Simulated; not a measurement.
# Sn4Mg4Sr4, r2SCAN: a self-consistent calculation at fixed positions

Program: an electronic-structure code (development build), plane waves with its own PAW datasets. The cell is a crystal's, with a point defect. It was generated, and needn't be a real material.

## Input

Lengths are in Å, energies in eV and positions fractional. Keys for the starting density, mixing and convergence are left out.

```yaml
crystal:
  lattice:
    - [8.423907, -0.27973, 0.135309]
    - [-0.168248, 4.948601, -0.099812]
    - [0.144738, -0.177511, 8.747955]
  atoms:
    - { symbol: Sn, position: [0.655974, 0.25708, 0.051377] }
    - { symbol: Mg, position: [0.849797, 0.757454, 0.550315] }
    - { symbol: Mg, position: [0.131017, 0.24309, 0.444543] }
    - { symbol: Mg, position: [0.356196, 0.756327, 0.942295] }
    - { symbol: Sn, position: [0.276881, 0.242042, 0.111397] }
    - { symbol: Sn, position: [0.216999, 0.74237, 0.602722] }
    - { symbol: Sn, position: [0.780117, 0.24748, 0.379873] }
    - { symbol: Mg, position: [0.716803, 0.769141, 0.886853] }
    - { symbol: Sr, position: [0.515793, 0.286754, 0.683668] }
    - { symbol: Sr, position: [0.002124, 0.816274, 0.174436] }
    - { symbol: Sr, position: [0.015566, 0.244487, 0.788299] }
    - { symbol: Sr, position: [0.468662, 0.742982, 0.320419] }
kpoints:
  mp_grid: { grid: [2, 4, 2], shift: [0.0, 0.5, 0.5] }
magnetization:
  spin_polarized: false
scf:
  occupations: { method: gaussian, width: 0.0403 }
  lower_state_search: "off"
hamiltonian:
  pseudopotentials: { kind: paw }
  xc: r2scan
basis:
  ecutwfc: 500
```

## Result

- Free energy: -46085.8277 eV per cell, -3840.4856 eV per atom (its zero depends on the PAW datasets)
- Energy extrapolated to zero smearing: -46085.8205 eV per cell
- Valence electrons: 136
- k-points at the start of the run: 8
- Spin: not polarised

Electrons near each atom are the smooth valence density's integral over a sphere (radii in Å: Sn 1.40, Mg 1.40, Sr 1.40). The spheres may overlap, only waves up to 11 Å⁻¹ are summed, and the values aren't ionic charges.

| Atom | Electrons |
|---|---|
| Sn 1 | 12.23 |
| Mg 2 | 8.87 |
| Mg 3 | 8.90 |
| Mg 4 | 8.85 |
| Sn 5 | 12.34 |
| Sn 6 | 12.37 |
| Sn 7 | 12.32 |
| Mg 8 | 8.96 |
| Sr 9 | 8.01 |
| Sr 10 | 8.03 |
| Sr 11 | 8.03 |
| Sr 12 | 8.01 |

Long-wave Fourier components of the smooth valence density, as the integral over the cell of the density times exp(-iG·r), in electrons:

| h k l | d, Å | Re | Im |
|---|---|---|---|
| 0 0 1 | 8.739 | -0.69 | -3.51 |
| 1 0 0 | 8.406 | 0.05 | -1.22 |
| 1 0 1 | 6.153 | -15.3 | 0.84 |
| 1 0 -1 | 5.968 | -18.4 | 0.50 |
| 0 1 0 | 4.938 | 3.06 | -5.79 |
| 1 -1 0 | 4.386 | -1.51 | 0.67 |
| 0 1 -1 | 4.372 | 16.9 | -1.16 |
| 0 0 2 | 4.370 | 16.0 | -4.61 |
| 0 1 1 | 4.229 | -11.8 | -7.08 |
| 2 0 0 | 4.203 | -21.0 | -2.58 |
| 1 1 0 | 4.139 | 10.6 | -0.02 |
| 1 -1 1 | 4.002 | 3.24 | -3.35 |
| 1 0 2 | 3.927 | -19.8 | -0.56 |
| 1 -1 -1 | 3.843 | 5.03 | -2.92 |

This state isn't known to be the ground state.
